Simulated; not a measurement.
# O4K2F2Se2, r2SCAN: a self-consistent calculation at fixed positions

Program: an electronic-structure code (development build), plane waves with its own PAW datasets. The cell is a known structure type with other elements put in, at an estimated volume. It was generated, and needn't be a real material.

## Input

Lengths are in Å, energies in eV and positions fractional. Keys for the starting density, mixing and convergence are left out.

```yaml
crystal:
  lattice:
    - [7.208061, 0.0, 0.0]
    - [0.0, 5.86315, 0.0]
    - [-1.468645, 0.0, 4.593571]
  atoms:
    - { symbol: O, position: [0.6891, 0.0363, 0.3323] }
    - { symbol: O, position: [0.3109, 0.5363, 0.6677] }
    - { symbol: O, position: [0.3109, 0.9637, 0.6677] }
    - { symbol: O, position: [0.6891, 0.4637, 0.3323] }
    - { symbol: K, position: [0.2894, 0.25, 0.1517] }
    - { symbol: K, position: [0.7106, 0.75, 0.8483] }
    - { symbol: F, position: [0.8814, 0.25, 0.7818] }
    - { symbol: F, position: [0.1186, 0.75, 0.2182] }
    - { symbol: Se, position: [0.8278, 0.25, 0.4245] }
    - { symbol: Se, position: [0.1722, 0.75, 0.5755] }
kpoints:
  mp_grid: { grid: [3, 3, 4], shift: [0.5, 0.0, 0.0] }
magnetization:
  spin_polarized: false
scf:
  occupations: { method: fermi_dirac }
  lower_state_search: "off"
hamiltonian:
  pseudopotentials: { kind: paw }
  xc: r2scan
basis:
  ecutwfc: 500
```

## Result

- Free energy: -17933.6146 eV per cell, -1793.3615 eV per atom (its zero depends on the PAW datasets)
- Energy extrapolated to zero smearing: -17933.6146 eV per cell
- Valence electrons: 88
- k-points at the start of the run: 14
- Spin: not polarised

Electrons near each atom are the smooth valence density's integral over a sphere (radii in Å: O 0.95, K 1.40, F 0.96, Se 1.40). The spheres may overlap, only waves up to 11 Å⁻¹ are summed, and the values aren't ionic charges.

| Atom | Electrons |
|---|---|
| O 1 | 5.89 |
| O 2 | 5.89 |
| O 3 | 5.89 |
| O 4 | 5.89 |
| K 5 | 7.80 |
| K 6 | 7.80 |
| F 7 | 6.87 |
| F 8 | 6.87 |
| Se 9 | 18.07 |
| Se 10 | 18.07 |

Long-wave Fourier components of the smooth valence density, as its integral over the cell times exp(-iG·r), in electrons:

| h k l | d, Å | Re | Im |
|---|---|---|---|
| 1 0 0 | 6.866 | 10.8 | 0.00 |
| 0 0 1 | 4.594 | -23.7 | 0.00 |
| 1 0 -1 | 4.504 | -16.1 | 0.00 |
| 1 1 0 | 4.459 | 22.7 | 0.00 |
| 1 -1 0 | 4.459 | -22.7 | 0.00 |
| 0 1 1 | 3.616 | -12.7 | 0.00 |
| 0 1 -1 | 3.616 | 12.7 | 0.00 |
| 1 1 -1 | 3.572 | -32.3 | 0.00 |
| 1 -1 -1 | 3.572 | 32.3 | 0.00 |
| 2 0 0 | 3.433 | -35.6 | 0.00 |
| 1 0 1 | 3.373 | 2.55 | 0.00 |
| 2 0 -1 | 3.268 | 22.1 | 0.00 |
| 2 1 0 | 2.962 | 30.2 | 0.00 |
| 2 -1 0 | 2.962 | -30.2 | 0.00 |

This state isn't known to be the ground state.
